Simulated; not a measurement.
# SnLi2Au, PBE: a self-consistent calculation at fixed positions

Program: an electronic-structure code (development build), plane waves with its own PAW datasets. The cell is strained, with displaced atoms. It was generated, and needn't be a real material.

## Input

Lengths are in Å, energies in eV and positions fractional. Keys for the starting density, mixing and convergence are left out.

```yaml
crystal:
  lattice:
    - [0.156901, 3.226731, 3.24455]
    - [3.361422, 0.077237, 3.324214]
    - [3.366219, 3.311191, 0.072441]
  atoms:
    - { symbol: Sn, position: [0.014226, 0.962429, 0.008179] }
    - { symbol: Li, position: [0.482413, 0.530731, 0.504933] }
    - { symbol: Li, position: [0.245573, 0.261016, 0.240504] }
    - { symbol: Au, position: [0.731507, 0.775887, 0.743884] }
kpoints:
  mp_grid: { grid: [5, 5, 5], shift: [0.0, 0.0, 0.5] }
magnetization:
  spin_polarized: false
scf:
  occupations: { method: fermi_dirac }
  lower_state_search: "off"
hamiltonian:
  pseudopotentials: { kind: paw }
  xc: pbe
basis:
  ecutwfc: 420
```

## Result

- Free energy: -19584.8468 eV per cell, -4896.2117 eV per atom (its zero depends on the PAW datasets)
- Energy extrapolated to zero smearing: -19584.8318 eV per cell
- Valence electrons: 39
- k-points at the start of the run: 63
- Spin: not polarised

Electrons near each atom are the smooth valence density's integral over a sphere (radii in Å: Sn 1.40, Li 1.40, Au 1.40). The spheres may overlap, only waves up to 11 Å⁻¹ are summed, and the values aren't ionic charges.

| Atom | Electrons |
|---|---|
| Sn 1 | 12.36 |
| Li 2 | 2.74 |
| Li 3 | 2.75 |
| Au 4 | 17.91 |

Long-wave Fourier components of the smooth valence density, as the integral over the cell of the density times exp(-iG·r), in electrons:

| h k l | d, Å | Re | Im |
|---|---|---|---|
| 1 1 1 | 3.874 | 7.54 | -10.8 |
| 0 0 1 | 3.763 | 7.14 | 11.3 |
| 0 1 0 | 3.754 | 9.41 | 14.2 |
| 1 0 0 | 3.634 | 5.83 | 10.3 |
| 0 1 1 | 3.280 | -3.92 | 2.76 |
| 1 1 0 | 3.245 | -3.87 | 1.78 |
| 1 0 1 | 3.227 | -3.70 | -3.14 |
| 1 2 1 | 2.363 | 18.0 | -0.02 |
| 1 1 2 | 2.360 | 18.5 | 0.45 |
| 0 1 -1 | 2.293 | 17.5 | -0.44 |
| 2 1 1 | 2.284 | 17.8 | 1.05 |
| 1 0 -1 | 2.255 | 17.5 | 0.61 |
| 1 -1 0 | 2.245 | 16.8 | 1.02 |
| 1 2 2 | 2.026 | 4.64 | 7.54 |

This state isn't known to be the ground state.
